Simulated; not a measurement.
# K2Si8Sn4, r2SCAN: a self-consistent calculation at fixed positions

Program: an electronic-structure code (development build), plane waves with its own PAW datasets. The cell is a known structure type with other elements put in, at an estimated volume, with no exact symmetry. It was generated, and needn't be a real material.

## Input

Lengths are in Å, energies in eV and positions fractional. Keys for the starting density, mixing and convergence are left out.

```yaml
crystal:
  lattice:
    - [-4.34820223, 4.358454, 3.99977835]
    - [4.3232048, -4.32861181, 3.94045294]
    - [4.32528488, 4.30569447, -3.96749506]
  atoms:
    - { symbol: K, position: [0.454454, 0.017547, 0.519172] }
    - { symbol: K, position: [0.953576, 0.417442, 0.456254] }
    - { symbol: Si, position: [0.201198, 0.179522, 0.299804] }
    - { symbol: Si, position: [0.7947, 0.100602, 0.987383] }
    - { symbol: Si, position: [0.920513, 0.900764, 0.663064] }
    - { symbol: Si, position: [0.052785, 0.772859, 0.014627] }
    - { symbol: Si, position: [0.782009, 0.498103, 0.056227] }
    - { symbol: Si, position: [0.296862, 0.267083, 0.756258] }
    - { symbol: Si, position: [0.48859, 0.752869, 0.002604] }
    - { symbol: Si, position: [0.562607, 0.584611, 0.33177] }
    - { symbol: Sn, position: [0.667268, 0.634268, 0.717043] }
    - { symbol: Sn, position: [0.426123, 0.128139, 0.015344] }
    - { symbol: Sn, position: [0.871158, 0.843577, 0.223501] }
    - { symbol: Sn, position: [0.152972, 0.455635, 0.013994] }
kpoints:
  mp_grid: { grid: [3, 3, 3], shift: [0.0, 0.0, 0.0] }
magnetization:
  spin_polarized: false
scf:
  occupations: { method: fermi_dirac }
  lower_state_search: "off"
hamiltonian:
  pseudopotentials: { kind: paw }
  xc: r2scan
basis:
  ecutwfc: 500
```

## Result

- Free energy: -32338.9544 eV per cell, -2309.9253 eV per atom (its zero depends on the PAW datasets)
- Energy extrapolated to zero smearing: -32338.8623 eV per cell
- Valence electrons: 106
- k-points at the start of the run: 14
- Spin: not polarised

Electrons near each atom are the smooth valence density's integral over a sphere (radii in Å: K 1.40, Si 1.40, Sn 1.40). The spheres may overlap, only waves up to 11 Å⁻¹ are summed, and the values aren't ionic charges.

| Atom | Electrons |
|---|---|
| K 1 | 7.92 |
| K 2 | 7.90 |
| Si 3 | 3.30 |
| Si 4 | 3.17 |
| Si 5 | 3.41 |
| Si 6 | 3.67 |
| Si 7 | 3.77 |
| Si 8 | 3.25 |
| Si 9 | 3.34 |
| Si 10 | 3.32 |
| Sn 11 | 12.59 |
| Sn 12 | 12.35 |
| Sn 13 | 12.98 |
| Sn 14 | 12.38 |

Long-wave Fourier components of the smooth valence density, as its integral over the cell times exp(-iG·r), in electrons:

| h k l | d, Å | Re | Im |
|---|---|---|---|
| 1 -1 0 | 6.137 | 11.2 | -6.88 |
| 0 0 1 | 6.105 | 16.6 | -4.46 |
| 1 0 0 | 5.875 | -0.41 | 5.32 |
| 1 0 -1 | 5.867 | 1.42 | 1.88 |
| 0 1 -1 | 5.832 | -1.61 | 3.01 |
| 0 1 0 | 5.831 | -2.86 | 4.09 |
| 1 -1 1 | 4.332 | 0.88 | 2.94 |
| 1 -1 -1 | 4.324 | -0.07 | -0.39 |
| 1 1 -1 | 3.970 | -18.2 | 17.5 |
| 2 -1 0 | 3.500 | 6.15 | 28.4 |
| 2 -1 -1 | 3.496 | 8.75 | 16.0 |
| 1 0 1 | 3.481 | -1.59 | -21.3 |
| 1 0 -2 | 3.475 | -8.44 | -23.1 |
| 1 -2 1 | 3.474 | 1.64 | -19.6 |

This state isn't known to be the ground state.
